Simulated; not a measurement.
# Lu4Sm6B4, PBE: a self-consistent calculation at fixed positions

Program: an electronic-structure code (development build), plane waves with its own PAW datasets. The cell is a known structure type with other elements put in, then strained and with its atoms displaced. It was generated, and needn't be a real material.

## Input

Lengths are in Å, energies in eV and positions fractional. Keys for the starting density, mixing and convergence are left out.

```yaml
crystal:
  lattice:
    - [4.087579, 0.00944, -0.011667]
    - [2.031585, -5.264964, 0.003686]
    - [0.037804, 0.023859, -13.238807]
  atoms:
    - { symbol: Lu, position: [0.823876, 0.371429, 0.747491] }
    - { symbol: Lu, position: [0.193239, 0.623387, 0.250979] }
    - { symbol: Sm, position: [0.514513, 0.966464, 0.748593] }
    - { symbol: Sm, position: [0.500263, 0.028829, 0.252773] }
    - { symbol: B, position: [0.940785, 0.125179, 0.910822] }
    - { symbol: B, position: [0.073346, 0.874772, 0.411083] }
    - { symbol: B, position: [0.052906, 0.870484, 0.089993] }
    - { symbol: B, position: [0.936708, 0.115953, 0.590766] }
    - { symbol: Lu, position: [0.500211, 0.007294, 0.999032] }
    - { symbol: Lu, position: [0.508402, 0.001315, 0.496413] }
    - { symbol: Sm, position: [0.235916, 0.548748, 0.895252] }
    - { symbol: Sm, position: [0.773862, 0.450962, 0.392987] }
    - { symbol: Sm, position: [0.765546, 0.448332, 0.100987] }
    - { symbol: Sm, position: [0.222495, 0.547738, 0.603471] }
kpoints:
  mp_grid: { grid: [5, 4, 2], shift: [0.5, 0.0, 0.0] }
magnetization:
  spin_polarized: false
scf:
  occupations: { method: methfessel_paxton, width: 0.1958 }
  lower_state_search: "off"
hamiltonian:
  pseudopotentials: { kind: paw }
  xc: pbe
basis:
  ecutwfc: 420
```

## Result

- Free energy: -108988.4791 eV per cell, -7784.8914 eV per atom (its zero depends on the PAW datasets)
- Energy extrapolated to zero smearing: -108988.3489 eV per cell
- Valence electrons: 208
- k-points at the start of the run: 22
- Spin: not polarised

Electrons near each atom are the smooth valence density's integral over a sphere (radii in Å: Lu 1.40, Sm 1.40, B 1.15). The spheres may overlap, only waves up to 11 Å⁻¹ are summed, and the values aren't ionic charges.

| Atom | Electrons |
|---|---|
| Lu 1 | 23.35 |
| Lu 2 | 23.35 |
| Sm 3 | 13.85 |
| Sm 4 | 13.86 |
| B 5 | 2.58 |
| B 6 | 2.59 |
| B 7 | 2.55 |
| B 8 | 2.57 |
| Lu 9 | 23.17 |
| Lu 10 | 23.18 |
| Sm 11 | 13.84 |
| Sm 12 | 13.86 |
| Sm 13 | 13.83 |
| Sm 14 | 13.84 |

Long-wave Fourier components of the smooth valence density, as its integral over the cell times exp(-iG·r), in electrons:

| h k l | d, Å | Re | Im |
|---|---|---|---|
| 0 0 1 | 13.239 | -0.65 | -0.37 |
| 0 0 2 | 6.619 | -8.87 | 1.40 |
| 0 1 0 | 5.270 | -3.81 | -1.48 |
| 0 1 -1 | 4.902 | -20.2 | -0.99 |
| 0 1 1 | 4.890 | 19.7 | -0.81 |
| 0 0 3 | 4.413 | 3.33 | -1.00 |
| 0 1 -2 | 4.130 | 38.5 | -2.23 |
| 0 1 2 | 4.115 | 37.3 | 0.28 |
| 1 0 0 | 3.817 | -32.0 | 1.21 |
| 1 1 0 | 3.805 | -30.5 | 2.42 |
| 1 0 1 | 3.674 | -13.4 | 1.61 |
| 1 0 -1 | 3.661 | 11.5 | -3.08 |
| 1 1 1 | 3.661 | 16.6 | -1.63 |
| 1 1 -1 | 3.653 | -14.1 | 1.01 |

This state isn't known to be the ground state.
